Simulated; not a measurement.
# YLaS2, r2SCAN with spin-orbit coupling: a self-consistent calculation at fixed positions

Program: an electronic-structure code (development build), plane waves with its own PAW datasets. The cell is a known structure type with other elements put in, at an estimated volume. It was generated, and needn't be a real material.

## Input

Lengths are in Å, energies in eV and positions fractional. Keys for the starting density, mixing and convergence are left out.

```yaml
crystal:
  lattice:
    - [4.12844, 0.0, 0.0]
    - [-2.06422, 3.575337, 0.0]
    - [-2.06422, 1.191779, 6.903316]
  atoms:
    - { symbol: "Y", position: [0.5, 0.5, 0.5] }
    - { symbol: La, position: [0.0, 0.0, 0.0] }
    - { symbol: S, position: [0.2426, 0.7574, 0.7278] }
    - { symbol: S, position: [0.7574, 0.2426, 0.2722] }
kpoints:
  mp_grid: { grid: [5, 5, 3], shift: [0.5, 0.5, 0.0] }
magnetization:
  noncollinear: true
  spin_orbit: true
scf:
  occupations: { method: fermi_dirac }
hamiltonian:
  pseudopotentials: { kind: paw_fr }
  xc: r2scan
basis:
  ecutwfc: 500
```

## Result

- Free energy: -11925.9984 eV per cell, -2981.4996 eV per atom (its zero depends on the PAW datasets)
- Energy extrapolated to zero smearing: -11925.9571 eV per cell
- Valence electrons: 34
- k-points at the start of the run: 24
- Spin: spinor wavefunctions, with every site's spin moment under 0.01 μB

Electrons near each atom are the smooth valence density's integral over a sphere (radii in Å: Y 1.40, La 1.40, S 1.32). The spheres may overlap, only waves up to 11 Å⁻¹ are summed, and the values aren't ionic charges.

| Atom | Electrons |
|---|---|
| Y 1 | 8.78 |
| La 2 | 8.19 |
| S 3 | 5.42 |
| S 4 | 5.42 |

Long-wave Fourier components of the smooth valence density, as its integral over the cell times exp(-iG·r), in electrons:

| h k l | d, Å | Re | Im |
|---|---|---|---|
| 0 0 1 | 6.903 | -1.87 | 0.00 |
| 0 1 0 | 3.523 | -0.77 | 0.00 |
| 1 0 0 | 3.523 | -0.77 | 0.00 |
| 1 -1 -1 | 3.523 | -0.76 | 0.00 |
| 0 0 2 | 3.452 | 4.62 | 0.00 |
| 0 1 1 | 3.380 | 4.29 | 0.00 |
| 1 0 -1 | 3.380 | 4.29 | 0.00 |
| 1 -1 0 | 3.380 | 4.31 | 0.00 |
| 0 1 -1 | 2.942 | 14.0 | 0.00 |
| 1 0 1 | 2.942 | 14.0 | 0.00 |
| 1 -1 -2 | 2.942 | 14.0 | 0.00 |
| 0 1 2 | 2.707 | -0.30 | 0.00 |
| 1 0 -2 | 2.707 | -0.30 | 0.00 |
| 1 -1 1 | 2.707 | -0.29 | 0.00 |

This state isn't known to be the ground state.
